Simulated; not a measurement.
# Os10Br6, a composed functional: a self-consistent calculation at fixed positions

Program: an electronic-structure code (development build), plane waves with its own PAW datasets. The cell is a slab in vacuum. It was generated, and needn't be a real material.

## Input

Lengths are in Å, energies in eV and positions fractional. Keys for the starting density, mixing and convergence are left out.

```yaml
crystal:
  lattice:
    - [7.48054, 0.0, 0.0]
    - [0.147451, 5.210765, 0.0]
    - [0.0, 0.0, 22.50560316]
  atoms:
    - { symbol: Os, position: [0.08793, 0.013335, 0.58434553] }
    - { symbol: Os, position: [0.579588, 0.542433, 0.47281212] }
    - { symbol: Os, position: [0.554018, 0.027179, 0.4881351] }
    - { symbol: Os, position: [0.074609, 0.52193, 0.58502728] }
    - { symbol: Os, position: [0.19538, 0.304305, 0.44638035] }
    - { symbol: Os, position: [0.298946, 0.758426, 0.37768372] }
    - { symbol: Os, position: [0.718408, 0.334083, 0.62231628] }
    - { symbol: Os, position: [0.504385, 0.781719, 0.61365441] }
    - { symbol: Os, position: [0.848892, 0.257228, 0.38637409] }
    - { symbol: Os, position: [0.943506, 0.768352, 0.4552785] }
    - { symbol: Br, position: [0.420497, 0.306365, 0.55437646] }
    - { symbol: Br, position: [0.641833, 0.77134, 0.38586816] }
    - { symbol: Br, position: [0.871498, 0.310584, 0.50594253] }
    - { symbol: Br, position: [0.267766, 0.736065, 0.50316689] }
    - { symbol: Br, position: [0.458544, 0.252827, 0.39772959] }
    - { symbol: Br, position: [0.777614, 0.816987, 0.54453525] }
kpoints:
  mp_grid: { grid: [3, 4, 1], shift: [0.0, 0.0, 0.0] }
magnetization:
  spin_polarized: false
scf:
  occupations: { method: fermi_dirac }
  lower_state_search: "off"
hamiltonian:
  pseudopotentials: { kind: paw }
  xc:
    exchange: { pbe: { weight: 1.0, kappa: 1.182, mu: 0.1463 } }
    correlation: lda
efield:
  axis: 3
  dipole_correction: true
  amplitude: -0.016
basis:
  ecutwfc: 420
```

## Result

- Free energy: -130307.9523 eV per cell, -8144.2470 eV per atom (its zero depends on the PAW datasets)
- Energy extrapolated to zero smearing: -130307.4504 eV per cell
- Valence electrons: 202
- k-points at the start of the run: 7
- Spin: not polarised

Electrons near each atom are the smooth valence density's integral over a sphere (radii in Å: Os 1.40, Br 1.40). The spheres may overlap, only waves up to 11 Å⁻¹ are summed, and the values aren't ionic charges.

| Atom | Electrons |
|---|---|
| Os 1 | 14.65 |
| Os 2 | 15.28 |
| Os 3 | 15.34 |
| Os 4 | 14.72 |
| Os 5 | 14.78 |
| Os 6 | 14.48 |
| Os 7 | 14.38 |
| Os 8 | 14.42 |
| Os 9 | 14.41 |
| Os 10 | 14.71 |
| Br 11 | 6.52 |
| Br 12 | 6.42 |
| Br 13 | 6.44 |
| Br 14 | 6.45 |
| Br 15 | 6.66 |
| Br 16 | 6.72 |

Long-wave Fourier components of the smooth valence density, as its integral over the cell times exp(-iG·r), in electrons:

| h k l | d, Å | Re | Im |
|---|---|---|---|
| 0 0 1 | 22.506 | -173 | -1.44 |
| 0 0 2 | 11.253 | 101 | 2.76 |
| 0 0 3 | 7.502 | -21.8 | -4.61 |
| 1 0 0 | 7.478 | -6.09 | 6.04 |
| 1 0 1 | 7.096 | -0.69 | -3.24 |
| 1 0 -1 | 7.096 | 9.25 | -5.62 |
| 1 0 2 | 6.228 | 4.39 | -2.24 |
| 1 0 -2 | 6.228 | -6.15 | 4.45 |
| 0 0 4 | 5.626 | -30.4 | 8.13 |
| 1 0 3 | 5.296 | 0.15 | 6.97 |
| 1 0 -3 | 5.296 | 0.31 | -5.74 |
| 0 1 0 | 5.211 | -7.88 | 4.35 |
| 0 1 1 | 5.077 | 6.61 | -4.94 |
| 0 1 -1 | 5.077 | 6.16 | -2.56 |

This state isn't known to be the ground state.
